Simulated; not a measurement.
# CaInB2F6, a composed functional: a self-consistent calculation at fixed positions

Program: an electronic-structure code (development build), plane waves with its own PAW datasets. The cell is a known structure type with other elements put in, then strained and with its atoms displaced. It was generated, and needn't be a real material.

## Input

Lengths are in Å, energies in eV and positions fractional. Keys for the starting density, mixing and convergence are left out.

```yaml
crystal:
  lattice:
    - [2.557799, 4.481226, -0.020699]
    - [-2.48344, 4.438294, 0.068686]
    - [-2.606848, 1.495685, 5.684521]
  atoms:
    - { symbol: Ca, position: [0.968062, 0.026678, 0.947473] }
    - { symbol: In, position: [0.543317, 0.97615, 0.506692] }
    - { symbol: B, position: [0.24251, 0.516609, 0.714302] }
    - { symbol: B, position: [0.75146, 0.507757, 0.269835] }
    - { symbol: F, position: [0.50912, 0.255705, 0.701947] }
    - { symbol: F, position: [0.291836, 0.80153, 0.7119] }
    - { symbol: F, position: [0.94905, 0.50913, 0.74515] }
    - { symbol: F, position: [0.519431, 0.811202, 0.257631] }
    - { symbol: F, position: [0.693635, 0.253205, 0.273901] }
    - { symbol: F, position: [0.070392, 0.45986, 0.299668] }
kpoints:
  mp_grid: { grid: [4, 5, 3], shift: [0.5, 0.0, 0.0] }
magnetization:
  spin_polarized: false
scf:
  occupations: { method: fermi_dirac }
  lower_state_search: "off"
hamiltonian:
  pseudopotentials: { kind: paw }
  xc: { exchange: { pbe: 0.7, slater: 0.3 }, correlation: pbesol }
basis:
  ecutwfc: 420
```

## Result

- Free energy: -12466.3693 eV per cell, -1246.6369 eV per atom (its zero depends on the PAW datasets)
- Energy extrapolated to zero smearing: -12466.2560 eV per cell
- Valence electrons: 71
- k-points at the start of the run: 30
- Spin: not polarised

Electrons near each atom are the smooth valence density's integral over a sphere (radii in Å: Ca 1.40, In 1.40, B 1.15, F 0.96). The spheres may overlap, only waves up to 11 Å⁻¹ are summed, and the values aren't ionic charges.

| Atom | Electrons |
|---|---|
| Ca 1 | 8.49 |
| In 2 | 11.88 |
| B 3 | 4.16 |
| B 4 | 4.62 |
| F 5 | 6.88 |
| F 6 | 6.76 |
| F 7 | 6.81 |
| F 8 | 6.87 |
| F 9 | 6.80 |
| F 10 | 6.75 |

Long-wave Fourier components of the smooth valence density, as its integral over the cell times exp(-iG·r), in electrons:

| h k l | d, Å | Re | Im |
|---|---|---|---|
| 0 0 1 | 5.629 | -10.8 | 2.97 |
| 1 1 0 | 4.299 | -5.97 | 0.42 |
| 0 1 1 | 4.254 | -2.69 | 0.64 |
| 1 0 0 | 4.249 | -6.64 | 4.16 |
| 1 1 1 | 3.961 | 8.76 | 2.10 |
| 1 0 -1 | 3.957 | 5.80 | -2.98 |
| 0 1 0 | 3.815 | 4.18 | -1.27 |
| 0 1 2 | 3.087 | 22.6 | 0.92 |
| 1 1 -1 | 3.049 | 18.0 | -6.12 |
| 1 0 1 | 3.015 | 21.5 | 2.89 |
| 0 0 2 | 2.814 | -18.7 | 1.91 |
| 1 0 -2 | 2.717 | 4.03 | -6.82 |
| 1 1 2 | 2.707 | 1.24 | 2.89 |
| 0 1 -1 | 2.623 | 0.85 | -1.79 |

This state isn't known to be the ground state.
